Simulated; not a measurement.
# F2C2As6, a composed functional: a self-consistent calculation at fixed positions

Program: an electronic-structure code (development build), plane waves with its own PAW datasets. The cell is a known structure type with other elements put in, at an estimated volume. It was generated, and needn't be a real material.

## Input

Lengths are in Å, energies in eV and positions fractional. Keys for the starting density, mixing and convergence are left out.

```yaml
crystal:
  lattice:
    - [5.802435, 0.0, 0.0]
    - [-2.901218, 5.025057, 0.0]
    - [-2.901218, 1.675015, 6.179857]
  atoms:
    - { symbol: F, position: [0.0, 0.0, 0.0] }
    - { symbol: F, position: [0.5, 0.5, 0.5] }
    - { symbol: C, position: [0.25, 0.75, 0.75] }
    - { symbol: C, position: [0.75, 0.25, 0.25] }
    - { symbol: As, position: [0.9701, 0.4701, 0.75] }
    - { symbol: As, position: [0.5299, 0.75, 0.75] }
    - { symbol: As, position: [0.25, 0.0299, 0.75] }
    - { symbol: As, position: [0.0299, 0.5299, 0.25] }
    - { symbol: As, position: [0.4701, 0.25, 0.25] }
    - { symbol: As, position: [0.75, 0.9701, 0.25] }
kpoints:
  mp_grid: { grid: [4, 4, 3], shift: [0.5, 0.5, 0.5] }
magnetization:
  spin_polarized: false
scf:
  occupations: { method: methfessel_paxton, width: 0.0132 }
  lower_state_search: "off"
hamiltonian:
  pseudopotentials: { kind: paw }
  xc: { exchange: r2scan, correlation: pbesol }
basis:
  ecutwfc: 500
```

## Result

- Free energy: -31330.3372 eV per cell, -3133.0337 eV per atom (its zero depends on the PAW datasets)
- Energy extrapolated to zero smearing: -31330.3372 eV per cell
- Valence electrons: 112
- k-points at the start of the run: 16
- Spin: not polarised

Electrons near each atom are the smooth valence density's integral over a sphere (radii in Å: F 0.96, C 1.06, As 1.40). The spheres may overlap, only waves up to 11 Å⁻¹ are summed, and the values aren't ionic charges.

| Atom | Electrons |
|---|---|
| F 1 | 6.65 |
| F 2 | 6.65 |
| C 3 | 5.16 |
| C 4 | 5.16 |
| As 5 | 14.45 |
| As 6 | 14.46 |
| As 7 | 14.46 |
| As 8 | 14.45 |
| As 9 | 14.46 |
| As 10 | 14.46 |

Long-wave Fourier components of the smooth valence density, as its integral over the cell times exp(-iG·r), in electrons:

| h k l | d, Å | Re | Im |
|---|---|---|---|
| 1 -1 0 | 4.418 | -8.90 | 0.00 |
| 0 1 1 | 4.418 | -8.91 | 0.00 |
| 1 0 -1 | 4.418 | -8.91 | 0.00 |
| 0 1 -1 | 3.407 | 30.3 | 0.00 |
| 1 0 1 | 3.407 | 30.3 | 0.00 |
| 1 -1 -2 | 3.407 | 30.3 | 0.00 |
| 0 0 2 | 3.090 | -54.9 | 0.00 |
| 1 1 0 | 2.901 | -9.72 | 0.00 |
| 1 -2 -1 | 2.901 | -9.73 | 0.00 |
| 2 -1 -1 | 2.901 | -9.73 | 0.00 |
| 2 -1 -2 | 2.626 | 42.6 | 0.00 |
| 1 1 1 | 2.626 | 42.6 | 0.00 |
| 1 1 -1 | 2.626 | -42.6 | 0.00 |
| 1 -2 0 | 2.626 | 42.6 | 0.00 |

This state isn't known to be the ground state.
